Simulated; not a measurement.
# Li4Zn4P4, PBE: a self-consistent calculation at fixed positions

Program: an electronic-structure code (development build), plane waves with its own PAW datasets. The cell is strained, with displaced atoms. It was generated, and needn't be a real material.

## Input

Lengths are in Å, energies in eV and positions fractional. Keys for the starting density, mixing and convergence are left out.

```yaml
crystal:
  lattice:
    - [-2.750044, 5.558241, 2.786106]
    - [2.792357, -2.787908, 5.6321]
    - [2.78327, 2.792351, 0.006765]
  atoms:
    - { symbol: Li, position: [0.367853, 0.58122, 0.293128] }
    - { symbol: Li, position: [0.370725, 0.030931, 0.819122] }
    - { symbol: Li, position: [0.863962, 0.275595, 0.088079] }
    - { symbol: Li, position: [0.872787, 0.821896, 0.514759] }
    - { symbol: Zn, position: [0.142434, 0.165592, 0.452123] }
    - { symbol: Zn, position: [0.14811, 0.673345, 0.900467] }
    - { symbol: Zn, position: [0.625622, 0.964602, 0.147906] }
    - { symbol: Zn, position: [0.642435, 0.429325, 0.652062] }
    - { symbol: P, position: [0.001218, 0.99534, 0.962444] }
    - { symbol: P, position: [0.995902, 0.488934, 0.482604] }
    - { symbol: P, position: [0.48967, 0.777733, 0.714138] }
    - { symbol: P, position: [0.473097, 0.240565, 0.248177] }
kpoints:
  mp_grid: { grid: [3, 3, 5], shift: [0.5, 0.5, 0.0] }
magnetization:
  spin_polarized: false
scf:
  occupations: { method: gaussian, width: 0.0182 }
  lower_state_search: "off"
hamiltonian:
  pseudopotentials: { kind: paw }
  xc: pbe
basis:
  ecutwfc: 420
```

## Result

- Free energy: -17122.5249 eV per cell, -1426.8771 eV per atom (its zero depends on the PAW datasets)
- Energy extrapolated to zero smearing: -17122.5249 eV per cell
- Valence electrons: 80
- k-points at the start of the run: 23
- Spin: not polarised

Electrons near each atom are the smooth valence density's integral over a sphere (radii in Å: Li 1.40, Zn 1.40, P 1.39). The spheres may overlap, only waves up to 11 Å⁻¹ are summed, and the values aren't ionic charges.

| Atom | Electrons |
|---|---|
| Li 1 | 3.12 |
| Li 2 | 3.59 |
| Li 3 | 3.21 |
| Li 4 | 3.08 |
| Zn 5 | 11.74 |
| Zn 6 | 11.54 |
| Zn 7 | 11.61 |
| Zn 8 | 11.35 |
| P 9 | 4.85 |
| P 10 | 4.75 |
| P 11 | 4.89 |
| P 12 | 4.93 |

Long-wave Fourier components of the smooth valence density, as the integral over the cell of the density times exp(-iG·r), in electrons:

| h k l | d, Å | Re | Im |
|---|---|---|---|
| 0 1 0 | 6.779 | 3.27 | -1.71 |
| 1 0 0 | 6.405 | -1.12 | -1.87 |
| 1 -1 0 | 5.103 | -4.07 | -0.66 |
| 1 1 0 | 4.309 | 1.22 | 0.13 |
| 1 0 1 | 3.773 | 0.34 | 2.06 |
| 0 0 1 | 3.763 | -1.72 | 2.13 |
| 0 2 0 | 3.390 | 4.13 | -3.67 |
| 1 -1 1 | 3.366 | -4.88 | 4.12 |
| 0 1 1 | 3.364 | 0.11 | 0.40 |
| 1 1 1 | 3.232 | 6.56 | 28.8 |
| 1 -2 0 | 3.228 | 12.7 | 26.4 |
| 0 1 -1 | 3.221 | 12.7 | 25.1 |
| 2 0 0 | 3.203 | 1.38 | -25.2 |
| 2 -1 0 | 3.104 | 4.06 | -0.86 |

This state isn't known to be the ground state.
